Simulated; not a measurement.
# LiCl, r2SCAN: a self-consistent calculation at fixed positions

Program: an electronic-structure code (development build), plane waves with its own PAW datasets. The cell is strained, with displaced atoms. It was generated, and needn't be a real material.

## Input

Lengths are in Å, energies in eV and positions fractional. Keys for the starting density, mixing and convergence are left out.

```yaml
crystal:
  lattice:
    - [0.073996, 2.666338, 2.594977]
    - [2.68988, 0.074373, 2.5946]
    - [2.739693, 2.715774, 0.02456]
  atoms:
    - { symbol: Li, position: [0.965589, 0.995404, 0.008772] }
    - { symbol: Cl, position: [0.487655, 0.459274, 0.500556] }
kpoints:
  mp_grid: { grid: [6, 6, 6], shift: [0.0, 0.0, 0.0] }
magnetization:
  spin_polarized: false
scf:
  occupations: { method: tetrahedron }
  lower_state_search: "off"
hamiltonian:
  pseudopotentials: { kind: paw }
  xc: r2scan
basis:
  ecutwfc: 500
```

## Result

- Free energy: -1292.7543 eV per cell, -646.3771 eV per atom (its zero depends on the PAW datasets)
- Valence electrons: 10
- k-points at the start of the run: 112
- Spin: not polarised

Electrons near each atom are the smooth valence density's integral over a sphere (radii in Å: Li 1.40, Cl 1.28). The spheres may overlap, only waves up to 11 Å⁻¹ are summed, and the values aren't ionic charges.

| Atom | Electrons |
|---|---|
| Li 1 | 2.53 |
| Cl 2 | 6.26 |

Long-wave Fourier components of the smooth valence density, as its integral over the cell times exp(-iG·r), in electrons:

| h k l | d, Å | Re | Im |
|---|---|---|---|
| 1 1 1 | 3.110 | -1.73 | -0.88 |
| 0 0 1 | 3.071 | -1.85 | -0.09 |
| 1 0 0 | 2.999 | -1.77 | 0.12 |
| 0 1 0 | 2.998 | -1.62 | -0.86 |
| 0 1 1 | 2.675 | 4.55 | 0.68 |
| 1 0 1 | 2.652 | 4.56 | 0.49 |
| 1 1 0 | 2.582 | 4.21 | 1.30 |
| 1 1 2 | 1.929 | 2.57 | 0.57 |
| 1 2 1 | 1.866 | 2.26 | 0.88 |
| 2 1 1 | 1.859 | 2.24 | 0.97 |
| 1 0 -1 | 1.850 | 2.36 | 0.46 |
| 0 1 -1 | 1.841 | 2.35 | 0.37 |
| 1 -1 0 | 1.841 | 2.36 | 0.10 |
| 1 2 2 | 1.633 | 0.91 | -0.04 |

This state isn't known to be the ground state.
